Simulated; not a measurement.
# Ni8Al, a composed functional: a self-consistent calculation at fixed positions

Program: an electronic-structure code (development build), plane waves with its own PAW datasets. The system is an isolated atom, molecule or cluster in a periodic box.

## Input

Lengths are in Å, energies in eV and positions fractional. Keys for the starting density, mixing and convergence are left out.

```yaml
crystal:
  lattice:
    - [12.396062, 0.0, 0.0]
    - [0.0, 12.878219, 0.0]
    - [0.0, 0.0, 13.176452]
  atoms:
    - { symbol: Ni, position: [0.412565675, 0.454366938, 0.658745839] }
    - { symbol: Ni, position: [0.378174317, 0.349156902, 0.469978977] }
    - { symbol: Ni, position: [0.637262289, 0.452354493, 0.630843565] }
    - { symbol: Ni, position: [0.606001179, 0.358710675, 0.438380179] }
    - { symbol: Ni, position: [0.389080303, 0.64804613, 0.572589054] }
    - { symbol: Ni, position: [0.362737711, 0.553984288, 0.370876191] }
    - { symbol: Ni, position: [0.616899483, 0.650843098, 0.532599636] }
    - { symbol: Al, position: [0.499109658, 0.502791769, 0.49922222] }
    - { symbol: Ni, position: [0.591283443, 0.548334506, 0.341254161] }
kpoints:
  mp_grid: { grid: [1, 1, 1], shift: [0.0, 0.0, 0.0] }
magnetization:
  spin_polarized: false
scf:
  occupations: { method: fermi_dirac, width: 0.0137 }
  lower_state_search: "off"
hamiltonian:
  pseudopotentials: { kind: paw }
  xc:
    exchange: { pbe: { weight: 1.0, kappa: 1.271, mu: 0.1283 } }
    correlation: lda
basis:
  ecutwfc: 420
```

## Result

- Free energy: -47190.0418 eV per cell, -5243.3380 eV per atom (its zero depends on the PAW datasets)
- Energy extrapolated to zero smearing: -47189.9927 eV per cell
- Valence electrons: 147
- k-points at the start of the run: 1
- Spin: not polarised

Electrons near each atom are the smooth valence density's integral over a sphere (radii in Å: Ni 1.38, Al 1.40). The spheres may overlap, only waves up to 11 Å⁻¹ are summed, and the values aren't ionic charges.

| Atom | Electrons |
|---|---|
| Ni 1 | 17.07 |
| Ni 2 | 17.02 |
| Ni 3 | 17.03 |
| Ni 4 | 17.08 |
| Ni 5 | 17.04 |
| Ni 6 | 17.02 |
| Ni 7 | 17.04 |
| Al 8 | 2.36 |
| Ni 9 | 17.06 |

Long-wave Fourier components of the smooth valence density, as its integral over the cell times exp(-iG·r), in electrons:

| h k l | d, Å | Re | Im |
|---|---|---|---|
| 0 0 1 | 13.177 | -113 | 1.51 |
| 0 1 0 | 12.878 | -113 | 1.46 |
| 1 0 0 | 12.396 | -109 | -0.48 |
| 0 1 1 | 9.210 | 82.4 | -1.61 |
| 0 1 -1 | 9.210 | 83.0 | 0.26 |
| 1 0 1 | 9.029 | 84.1 | -0.83 |
| 1 0 -1 | 9.029 | 82.9 | 1.66 |
| 1 1 0 | 8.931 | 84.5 | -1.35 |
| 1 -1 0 | 8.931 | 82.6 | 0.71 |
| 1 1 1 | 7.393 | -59.7 | 2.07 |
| 1 1 -1 | 7.393 | -61.6 | -0.69 |
| 1 -1 1 | 7.393 | -61.2 | -0.05 |
| 1 -1 -1 | 7.393 | -61.6 | -0.52 |
| 0 0 2 | 6.588 | 39.9 | -2.00 |

This state isn't known to be the ground state.
